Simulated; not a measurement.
# Pd12As12S12, RPBE: a self-consistent calculation at fixed positions

Program: an electronic-structure code (development build), plane waves with its own PAW datasets. The cell is a slab in vacuum. It was generated, and needn't be a real material.

## Input

Lengths are in Å, energies in eV and positions fractional. Keys for the starting density, mixing and convergence are left out.

```yaml
crystal:
  lattice:
    - [6.065405, 0.0, 0.0]
    - [0.102447, 6.087587, 0.0]
    - [0.0, 0.0, 33.37774459]
  atoms:
    - { symbol: Pd, position: [0.978483, 0.021455, 0.35529424] }
    - { symbol: Pd, position: [0.028551, 0.029586, 0.54155909] }
    - { symbol: Pd, position: [0.001559, 0.994518, 0.72360775] }
    - { symbol: Pd, position: [0.50725, 0.502719, 0.36694982] }
    - { symbol: Pd, position: [0.525745, 0.483296, 0.55093672] }
    - { symbol: Pd, position: [0.484809, 0.478264, 0.72534234] }
    - { symbol: Pd, position: [0.967639, 0.517564, 0.27241124] }
    - { symbol: Pd, position: [0.998931, 0.472295, 0.44745664] }
    - { symbol: Pd, position: [0.021726, 0.477891, 0.63129577] }
    - { symbol: Pd, position: [0.492437, 0.002372, 0.27538574] }
    - { symbol: Pd, position: [0.485361, 0.035879, 0.45281452] }
    - { symbol: Pd, position: [0.488978, 0.005126, 0.63002523] }
    - { symbol: As, position: [0.606432, 0.638778, 0.29014376] }
    - { symbol: As, position: [0.616861, 0.623296, 0.47711506] }
    - { symbol: As, position: [0.662583, 0.591439, 0.65596756] }
    - { symbol: As, position: [0.140692, 0.907456, 0.25466071] }
    - { symbol: As, position: [0.113797, 0.89442, 0.42336695] }
    - { symbol: As, position: [0.110849, 0.861505, 0.61443821] }
    - { symbol: As, position: [0.327515, 0.10518, 0.34753407] }
    - { symbol: As, position: [0.395423, 0.139028, 0.52155854] }
    - { symbol: As, position: [0.408013, 0.07116, 0.70213211] }
    - { symbol: As, position: [0.893917, 0.397071, 0.38350821] }
    - { symbol: As, position: [0.927418, 0.38242, 0.56960276] }
    - { symbol: As, position: [0.881512, 0.369542, 0.74501671] }
    - { symbol: S, position: [0.351264, 0.433312, 0.25583753] }
    - { symbol: S, position: [0.39148, 0.393311, 0.43809794] }
    - { symbol: S, position: [0.417266, 0.364438, 0.61342989] }
    - { symbol: S, position: [0.908665, 0.092856, 0.28505081] }
    - { symbol: S, position: [0.895292, 0.114939, 0.47394233] }
    - { symbol: S, position: [0.924785, 0.114261, 0.65117738] }
    - { symbol: S, position: [0.627109, 0.879008, 0.3788631] }
    - { symbol: S, position: [0.617479, 0.898794, 0.56300229] }
    - { symbol: S, position: [0.598021, 0.8839, 0.74533929] }
    - { symbol: S, position: [0.129915, 0.607037, 0.34181126] }
    - { symbol: S, position: [0.113783, 0.612218, 0.52996028] }
    - { symbol: S, position: [0.126045, 0.617315, 0.70602121] }
kpoints:
  mp_grid: { grid: [3, 3, 1], shift: [0.5, 0.0, 0.0] }
magnetization:
  spin_polarized: false
scf:
  occupations: { method: fermi_dirac, width: 0.0202 }
  lower_state_search: "off"
hamiltonian:
  pseudopotentials: { kind: paw }
  xc: rpbe
efield:
  axis: 3
  dipole_correction: true
basis:
  ecutwfc: 420
```

## Result

- Free energy: -152981.7759 eV per cell, -4249.4938 eV per atom (its zero depends on the PAW datasets)
- Energy extrapolated to zero smearing: -152981.7654 eV per cell
- Valence electrons: 468
- k-points at the start of the run: 5
- Spin: not polarised

Electrons near each atom are the smooth valence density's integral over a sphere (radii in Å: Pd 1.40, As 1.40, S 1.32). The spheres may overlap, only waves up to 11 Å⁻¹ are summed, and the values aren't ionic charges.

| Atom | Electrons |
|---|---|
| Pd 1 | 17.64 |
| Pd 2 | 17.39 |
| Pd 3 | 17.23 |
| Pd 4 | 17.30 |
| Pd 5 | 17.40 |
| Pd 6 | 17.23 |
| Pd 7 | 17.30 |
| Pd 8 | 17.41 |
| Pd 9 | 17.66 |
| Pd 10 | 17.37 |
| Pd 11 | 17.37 |
| Pd 12 | 17.42 |
| As 13 | 14.17 |
| As 14 | 13.85 |
| As 15 | 13.85 |
| As 16 | 14.29 |
| As 17 | 13.83 |
| As 18 | 14.08 |
| As 19 | 14.09 |
| As 20 | 14.10 |
| As 21 | 14.13 |
| As 22 | 14.19 |
| As 23 | 14.40 |
| As 24 | 13.81 |
| S 25 | 5.26 |
| S 26 | 5.45 |
| S 27 | 5.47 |
| S 28 | 5.57 |
| S 29 | 5.29 |
| S 30 | 5.37 |
| S 31 | 5.30 |
| S 32 | 5.28 |
| S 33 | 5.31 |
| S 34 | 5.27 |
| S 35 | 5.30 |
| S 36 | 5.30 |

Long-wave Fourier components of the smooth valence density, as the integral over the cell of the density times exp(-iG·r), in electrons:

| h k l | d, Å | Re | Im |
|---|---|---|---|
| 0 0 1 | 33.378 | -273 | -3.17 |
| 0 0 2 | 16.689 | -39.0 | -0.81 |
| 0 0 3 | 11.126 | 94.2 | 5.96 |
| 0 0 4 | 8.344 | 29.1 | -4.59 |
| 0 0 5 | 6.676 | -39.7 | 0.98 |
| 0 1 0 | 6.088 | 2.13 | -12.9 |
| 1 0 0 | 6.064 | 5.95 | -6.55 |
| 0 1 1 | 5.989 | 17.3 | 5.02 |
| 0 1 -1 | 5.989 | -15.5 | 22.7 |
| 1 0 1 | 5.967 | -12.9 | 1.99 |
| 1 0 -1 | 5.967 | 9.26 | 7.64 |
| 0 1 2 | 5.719 | -4.69 | -11.0 |
| 0 1 -2 | 5.719 | -5.57 | -16.4 |
| 1 0 2 | 5.700 | -4.27 | 0.16 |

This state isn't known to be the ground state.
